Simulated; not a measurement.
# Rb3Au3Sb2, PBE: a self-consistent calculation at fixed positions

Program: an electronic-structure code (development build), plane waves with its own PAW datasets. The cell is strained, with displaced atoms. It was generated, and needn't be a real material.

## Input

Lengths are in Å, energies in eV and positions fractional. Keys for the starting density, mixing and convergence are left out.

```yaml
crystal:
  lattice:
    - [3.134587, 5.556957, -0.004726]
    - [-3.115675, 5.546038, 0.026294]
    - [-3.156788, 1.85901, 7.679021]
  atoms:
    - { symbol: Rb, position: [0.500284, 0.99817, 0.499418] }
    - { symbol: Rb, position: [0.067554, 0.846301, 0.243674] }
    - { symbol: Rb, position: [0.921248, 0.156396, 0.755309] }
    - { symbol: Au, position: [0.506426, 0.489595, 0.993506] }
    - { symbol: Au, position: [0.003816, 0.502044, 0.002205] }
    - { symbol: Au, position: [0.496577, 0.00506, 0.996797] }
    - { symbol: Sb, position: [0.247544, 0.501108, 0.749065] }
    - { symbol: Sb, position: [0.765911, 0.489037, 0.25323] }
kpoints:
  mp_grid: { grid: [4, 4, 3], shift: [0.5, 0.0, 0.5] }
magnetization:
  spin_polarized: false
scf:
  occupations: { method: gaussian, width: 0.1753 }
  lower_state_search: "off"
hamiltonian:
  pseudopotentials: { kind: paw }
  xc: pbe
basis:
  ecutwfc: 420
```

## Result

- Free energy: -62222.4931 eV per cell, -7777.8116 eV per atom (its zero depends on the PAW datasets)
- Energy extrapolated to zero smearing: -62222.4931 eV per cell
- Valence electrons: 114
- k-points at the start of the run: 24
- Spin: not polarised

Electrons near each atom are the smooth valence density's integral over a sphere (radii in Å: Rb 1.40, Au 1.40, Sb 1.40). The spheres may overlap, only waves up to 11 Å⁻¹ are summed, and the values aren't ionic charges.

| Atom | Electrons |
|---|---|
| Rb 1 | 7.44 |
| Rb 2 | 7.48 |
| Rb 3 | 7.48 |
| Au 4 | 17.83 |
| Au 5 | 17.87 |
| Au 6 | 17.86 |
| Sb 7 | 13.29 |
| Sb 8 | 13.22 |

Long-wave Fourier components of the smooth valence density, as its integral over the cell times exp(-iG·r), in electrons:

| h k l | d, Å | Re | Im |
|---|---|---|---|
| 0 0 1 | 7.660 | 45.3 | 0.79 |
| 1 1 0 | 5.391 | -11.7 | 1.41 |
| 0 1 1 | 5.304 | -12.0 | -1.64 |
| 1 0 0 | 5.299 | -9.38 | 0.30 |
| 1 1 1 | 5.006 | -27.0 | 2.43 |
| 1 0 -1 | 4.940 | -27.4 | 2.12 |
| 0 1 0 | 4.896 | -26.2 | -2.06 |
| 1 1 -1 | 3.985 | 7.85 | 0.36 |
| 0 1 2 | 3.970 | 7.53 | -0.92 |
| 1 0 1 | 3.943 | 8.23 | -2.37 |
| 0 0 2 | 3.830 | 15.1 | 1.61 |
| 1 1 2 | 3.547 | -25.6 | 1.50 |
| 1 0 -2 | 3.526 | -27.2 | 1.74 |
| 0 1 -1 | 3.493 | -24.9 | -0.93 |

This state isn't known to be the ground state.
